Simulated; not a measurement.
# Bi2, HSE06: a self-consistent calculation at fixed positions

Program: an electronic-structure code (development build), plane waves with its own PAW datasets. The cell matches entry 9012437 of the Crystallography Open Database, at 1.026 times its volume per atom.

## Input

Lengths are in Å, energies in eV and positions fractional. Keys for the starting density, mixing and convergence are left out.

```yaml
crystal:
  lattice:
    - [4.5761495, 0.0, 0.0]
    - [-2.28807475, 3.96306125, 0.0]
    - [0.0, 0.0, 11.93972392]
  atoms:
    - { symbol: Bi, position: [0.33333, 0.66667, 0.25] }
    - { symbol: Bi, position: [0.66666, 0.33333, 0.75] }
kpoints:
  mp_grid: { grid: [3, 3, 1], shift: [0, 0, 0] }
magnetization:
  spin_polarized: false
scf:
  occupations: { method: fermi_dirac, width: 0.0951 }
hamiltonian:
  pseudopotentials: { kind: paw }
  xc: hse06
basis:
  ecutwfc: 420
```

## Result

The hybrid ran on the mesh above. Its free energy and density were then corrected to a 5×5×2 mesh, by adding the change that a PBE run showed between the two meshes.

- Free energy: -24795.2546 eV per cell, -12397.6273 eV per atom (its zero depends on the PAW datasets)
- Valence electrons: 30
- k-points at the start of the run: 3
- Spin: not polarised

Electrons near each atom are the smooth valence density's integral over a sphere (radii in Å: Bi 1.40). The spheres may overlap, only waves up to 11 Å⁻¹ are summed, and the values aren't ionic charges.

| Atom | Electrons |
|---|---|
| Bi 1 | 12.53 |
| Bi 2 | 12.53 |

Long-wave Fourier components of the smooth valence density, as its integral over the cell times exp(-iG·r), in electrons:

| h k l | d, Å | Re | Im |
|---|---|---|---|
| 0 0 2 | 5.970 | -24.6 | 0.00 |
| 1 0 0 | 3.963 | -9.90 | 0.00 |
| 1 -1 0 | 3.963 | -9.90 | 0.00 |
| 0 1 0 | 3.963 | -9.90 | 0.00 |
| 1 0 1 | 3.761 | -16.5 | 0.00 |
| 1 0 -1 | 3.761 | 16.5 | 0.00 |
| 1 -1 1 | 3.761 | 16.5 | 0.00 |
| 1 -1 -1 | 3.761 | -16.5 | 0.00 |
| 0 1 1 | 3.761 | 16.5 | 0.00 |
| 0 1 -1 | 3.761 | -16.5 | 0.00 |
| 1 0 2 | 3.302 | 8.58 | 0.00 |
| 1 0 -2 | 3.302 | 8.58 | 0.00 |
| 1 -1 2 | 3.302 | 8.58 | 0.00 |
| 1 -1 -2 | 3.302 | 8.58 | 0.00 |

This state isn't known to be the ground state.
